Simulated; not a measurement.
# DyAg2, PBE: a self-consistent calculation at fixed positions

Program: an electronic-structure code (development build), plane waves with its own PAW datasets. The cell is strained, with displaced atoms. It was generated, and needn't be a real material.

## Input

Lengths are in Å, energies in eV and positions fractional. Keys for the starting density, mixing and convergence are left out.

```yaml
crystal:
  lattice:
    - [-0.002417, 3.622499, 0.003834]
    - [3.615846, -0.002417, -0.000828]
    - [1.807747, 1.805259, -4.519499]
  atoms:
    - { symbol: Dy, position: [0.084617, 0.018842, 0.943065] }
    - { symbol: Ag, position: [0.347926, 0.362629, 0.331309] }
    - { symbol: Ag, position: [0.69527, 0.742161, 0.649027] }
kpoints:
  mp_grid: { grid: [5, 5, 4], shift: [0.0, 0.5, 0.5] }
magnetization:
  spin_polarized: false
scf:
  occupations: { method: fermi_dirac }
  lower_state_search: "off"
hamiltonian:
  pseudopotentials: { kind: paw }
  xc: pbe
basis:
  ecutwfc: 420
```

## Result

- Free energy: -25783.0817 eV per cell, -8594.3606 eV per atom (its zero depends on the PAW datasets)
- Energy extrapolated to zero smearing: -25782.6840 eV per cell
- Valence electrons: 58
- k-points at the start of the run: 50
- Spin: not polarised

Electrons near each atom are the smooth valence density's integral over a sphere (radii in Å: Dy 1.40, Ag 1.40). The spheres may overlap, only waves up to 11 Å⁻¹ are summed, and the values aren't ionic charges.

| Atom | Electrons |
|---|---|
| Dy 1 | 18.06 |
| Ag 2 | 18.17 |
| Ag 3 | 18.25 |

Long-wave Fourier components of the smooth valence density, as its integral over the cell times exp(-iG·r), in electrons:

| h k l | d, Å | Re | Im |
|---|---|---|---|
| 0 0 1 | 4.521 | -2.10 | 4.51 |
| 1 0 0 | 3.365 | -0.71 | -5.24 |
| 1 0 1 | 3.360 | -0.04 | -1.35 |
| 0 1 1 | 3.358 | -2.02 | 7.45 |
| 0 1 0 | 3.357 | 4.02 | 1.63 |
| 1 -1 0 | 2.561 | 31.8 | -0.27 |
| 1 1 1 | 2.557 | 30.8 | -11.8 |
| 1 0 -1 | 2.319 | 25.9 | -11.8 |
| 0 1 2 | 2.316 | 27.9 | 1.64 |
| 0 1 -1 | 2.315 | 27.1 | -12.1 |
| 1 0 2 | 2.314 | 29.9 | 1.60 |
| 0 0 2 | 2.260 | -0.48 | 5.59 |
| 1 -1 -1 | 2.230 | -1.47 | -8.03 |
| 1 1 0 | 2.227 | -3.27 | -0.40 |

This state isn't known to be the ground state.
